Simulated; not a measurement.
# BSi2Ni6, RPBE: a self-consistent calculation at fixed positions

Program: an electronic-structure code (development build), plane waves with its own PAW datasets. The cell is a crystal's, with a point defect. It was generated, and needn't be a real material.

## Input

Lengths are in Å, energies in eV and positions fractional. Keys for the starting density, mixing and convergence are left out.

```yaml
crystal:
  lattice:
    - [5.782465, -0.061656, 0.256634]
    - [-2.944629, 5.590211, -0.097782]
    - [0.121696, 0.01672, 2.907562]
  atoms:
    - { symbol: B, position: [0.050941, 0.029467, 0.555477] }
    - { symbol: Si, position: [0.301343, 0.657363, 0.066002] }
    - { symbol: Ni, position: [0.699413, 0.391466, 0.002574] }
    - { symbol: Ni, position: [0.622188, 0.028306, 0.592345] }
    - { symbol: Ni, position: [0.346813, 0.352797, 0.482475] }
    - { symbol: Ni, position: [0.044196, 0.627751, 0.591488] }
    - { symbol: Ni, position: [0.225195, 0.947446, 0.994592] }
    - { symbol: Ni, position: [0.723328, 0.764755, 0.040121] }
    - { symbol: Si, position: [0.969605, 0.220838, 0.984124] }
kpoints:
  mp_grid: { grid: [4, 3, 6], shift: [0.5, 0.5, 0.5] }
magnetization:
  spin_polarized: false
scf:
  occupations: { method: fermi_dirac }
  lower_state_search: "off"
hamiltonian:
  pseudopotentials: { kind: paw }
  xc: rpbe
basis:
  ecutwfc: 420
```

## Result

- Free energy: -36501.6910 eV per cell, -4055.7434 eV per atom (its zero depends on the PAW datasets)
- Energy extrapolated to zero smearing: -36501.5882 eV per cell
- Valence electrons: 119
- k-points at the start of the run: 36
- Spin: not polarised

Electrons near each atom are the smooth valence density's integral over a sphere (radii in Å: B 1.15, Si 1.40, Ni 1.38). The spheres may overlap, only waves up to 11 Å⁻¹ are summed, and the values aren't ionic charges.

| Atom | Electrons |
|---|---|
| B 1 | 3.34 |
| Si 2 | 4.77 |
| Ni 3 | 18.10 |
| Ni 4 | 18.03 |
| Ni 5 | 18.10 |
| Ni 6 | 18.72 |
| Ni 7 | 18.58 |
| Ni 8 | 18.01 |
| Si 9 | 4.25 |

Long-wave Fourier components of the smooth valence density, as its integral over the cell times exp(-iG·r), in electrons:

| h k l | d, Å | Re | Im |
|---|---|---|---|
| 0 1 0 | 5.558 | 0.50 | 6.31 |
| 1 -1 0 | 5.163 | -3.62 | -21.1 |
| 1 0 0 | 5.075 | -6.71 | 6.21 |
| 1 -2 0 | 3.147 | -6.49 | 12.0 |
| 1 1 0 | 3.088 | -11.7 | 14.3 |
| 0 0 1 | 2.899 | 4.63 | 10.3 |
| 2 -1 0 | 2.883 | -21.1 | -15.1 |
| 0 2 0 | 2.779 | 8.31 | 16.6 |
| 1 0 1 | 2.611 | -0.50 | 21.0 |
| 1 -1 1 | 2.609 | 9.94 | -36.5 |
| 0 1 1 | 2.584 | 5.04 | 16.3 |
| 2 -2 0 | 2.581 | 13.6 | 18.3 |
| 0 1 -1 | 2.557 | 8.11 | 8.87 |
| 2 0 0 | 2.537 | -26.2 | -22.9 |

This state isn't known to be the ground state.
